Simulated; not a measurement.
# Na2V2F4O4, a composed functional: a self-consistent calculation at fixed positions

Program: an electronic-structure code (development build), plane waves with its own PAW datasets. The cell is strained, with displaced atoms. It was generated, and needn't be a real material.

## Input

Lengths are in Å, energies in eV and positions fractional. Keys for the starting density, mixing and convergence are left out.

```yaml
crystal:
  lattice:
    - [6.40684831, 0.0024651, -0.00320688]
    - [0.00138298, 3.60710036, 0.00828044]
    - [-2.51015456, 0.01465532, 6.76522001]
  atoms:
    - { symbol: Na, position: [0.6360311, 0.75519115, 0.21372217] }
    - { symbol: Na, position: [0.36022081, 0.24408544, 0.79003919] }
    - { symbol: V, position: [0.13930558, 0.2525348, 0.21036825] }
    - { symbol: V, position: [0.86333586, 0.75246323, 0.77870942] }
    - { symbol: F, position: [0.61993325, 0.73308361, 0.87793043] }
    - { symbol: F, position: [0.38358172, 0.23277387, 0.12188758] }
    - { symbol: F, position: [0.13611182, 0.73515502, 0.75313558] }
    - { symbol: F, position: [0.85949058, 0.23115158, 0.24381998] }
    - { symbol: O, position: [0.90523648, 0.24361151, 0.85850217] }
    - { symbol: O, position: [0.09348799, 0.72797288, 0.13946346] }
    - { symbol: O, position: [0.7087339, 0.76454901, 0.55661971] }
    - { symbol: O, position: [0.28528024, 0.2646666, 0.43639063] }
kpoints:
  mp_grid: { grid: [3, 5, 3], shift: [0.0, 0.5, 0.0] }
magnetization:
  spin_polarized: false
scf:
  occupations: { method: fermi_dirac }
  lower_state_search: "off"
hamiltonian:
  pseudopotentials: { kind: paw }
  xc: { exchange: r2scan, correlation: pbesol }
basis:
  ecutwfc: 500
```

## Result

- Free energy: -14358.8328 eV per cell, -1196.5694 eV per atom (its zero depends on the PAW datasets)
- Energy extrapolated to zero smearing: -14358.8328 eV per cell
- Valence electrons: 96
- k-points at the start of the run: 23
- Spin: not polarised

Electrons near each atom are the smooth valence density's integral over a sphere (radii in Å: Na 1.40, V 1.40, F 0.96, O 0.95). The spheres may overlap, only waves up to 11 Å⁻¹ are summed, and the values aren't ionic charges.

| Atom | Electrons |
|---|---|
| Na 1 | 8.36 |
| Na 2 | 8.33 |
| V 3 | 14.28 |
| V 4 | 14.29 |
| F 5 | 6.77 |
| F 6 | 6.78 |
| F 7 | 6.79 |
| F 8 | 6.77 |
| O 9 | 5.74 |
| O 10 | 5.76 |
| O 11 | 5.78 |
| O 12 | 5.76 |

Long-wave Fourier components of the smooth valence density, as its integral over the cell times exp(-iG·r), in electrons:

| h k l | d, Å | Re | Im |
|---|---|---|---|
| 0 0 1 | 6.764 | 15.5 | -0.08 |
| 1 0 0 | 6.006 | 9.42 | 0.00 |
| 1 0 -1 | 5.553 | 11.4 | -1.18 |
| 1 0 1 | 3.871 | -5.97 | 0.01 |
| 0 1 0 | 3.607 | 0.15 | -0.05 |
| 1 0 -2 | 3.517 | -6.63 | 0.59 |
| 0 0 2 | 3.382 | -34.3 | -0.71 |
| 0 1 1 | 3.189 | -18.7 | -1.66 |
| 2 0 -1 | 3.187 | 24.7 | -0.32 |
| 0 1 -1 | 3.177 | 18.3 | -0.11 |
| 1 1 0 | 3.095 | -26.2 | 1.56 |
| 1 -1 0 | 3.089 | 24.9 | 1.56 |
| 1 -1 -1 | 3.027 | -15.6 | -1.35 |
| 1 1 -1 | 3.023 | 13.6 | -1.53 |

This state isn't known to be the ground state.
